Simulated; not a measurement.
# PtK2Br6, PBE: a self-consistent calculation at fixed positions

Program: an electronic-structure code (development build), plane waves with its own PAW datasets. The cell is strained, with displaced atoms. It was generated, and needn't be a real material.

## Input

Lengths are in Å, energies in eV and positions fractional. Keys for the starting density, mixing and convergence are left out.

```yaml
crystal:
  lattice:
    - [-0.081672, 4.966417, 5.168195]
    - [4.95602, -0.105957, 5.19248]
    - [5.087184, 5.121866, -0.237121]
  atoms:
    - { symbol: Pt, position: [0.042318, 0.981855, 0.982063] }
    - { symbol: K, position: [0.313404, 0.259552, 0.234641] }
    - { symbol: K, position: [0.752126, 0.78124, 0.749606] }
    - { symbol: Br, position: [0.737319, 0.275842, 0.246979] }
    - { symbol: Br, position: [0.257222, 0.735551, 0.219775] }
    - { symbol: Br, position: [0.162208, 0.799844, 0.793664] }
    - { symbol: Br, position: [0.747349, 0.235442, 0.80636] }
    - { symbol: Br, position: [0.199087, 0.29952, 0.746257] }
    - { symbol: Br, position: [0.751091, 0.743172, 0.245002] }
kpoints:
  mp_grid: { grid: [3, 3, 3], shift: [0.0, 0.0, 0.0] }
magnetization:
  spin_polarized: false
scf:
  occupations: { method: fermi_dirac }
  lower_state_search: "off"
hamiltonian:
  pseudopotentials: { kind: paw }
  xc: pbe
basis:
  ecutwfc: 420
```

## Result

- Free energy: -32301.3500 eV per cell, -3589.0389 eV per atom (its zero depends on the PAW datasets)
- Energy extrapolated to zero smearing: -32301.3074 eV per cell
- Valence electrons: 78
- k-points at the start of the run: 14
- Spin: not polarised

Electrons near each atom are the smooth valence density's integral over a sphere (radii in Å: Pt 1.40, K 1.40, Br 1.40). The spheres may overlap, only waves up to 11 Å⁻¹ are summed, and the values aren't ionic charges.

| Atom | Electrons |
|---|---|
| Pt 1 | 17.62 |
| K 2 | 7.82 |
| K 3 | 7.80 |
| Br 4 | 6.04 |
| Br 5 | 6.22 |
| Br 6 | 7.22 |
| Br 7 | 6.15 |
| Br 8 | 6.03 |
| Br 9 | 5.97 |

Long-wave Fourier components of the smooth valence density, as its integral over the cell times exp(-iG·r), in electrons:

| h k l | d, Å | Re | Im |
|---|---|---|---|
| 0 0 1 | 6.144 | 21.0 | 1.20 |
| 0 1 0 | 5.941 | 15.2 | 1.57 |
| 1 0 0 | 5.906 | 16.1 | -2.19 |
| 1 1 1 | 5.786 | 18.8 | -0.95 |
| 1 1 0 | 5.290 | 11.8 | 3.76 |
| 1 0 1 | 5.092 | 11.0 | 4.65 |
| 0 1 1 | 5.059 | 11.0 | 7.04 |
| 0 1 -1 | 3.764 | 17.0 | -2.98 |
| 1 0 -1 | 3.733 | 16.0 | -11.3 |
| 1 1 2 | 3.604 | 17.1 | 0.65 |
| 1 2 1 | 3.584 | 15.4 | -0.31 |
| 2 1 1 | 3.580 | 13.9 | -8.51 |
| 1 -1 0 | 3.574 | 15.6 | -6.47 |
| 1 1 -1 | 3.252 | 13.3 | -1.58 |

This state isn't known to be the ground state.
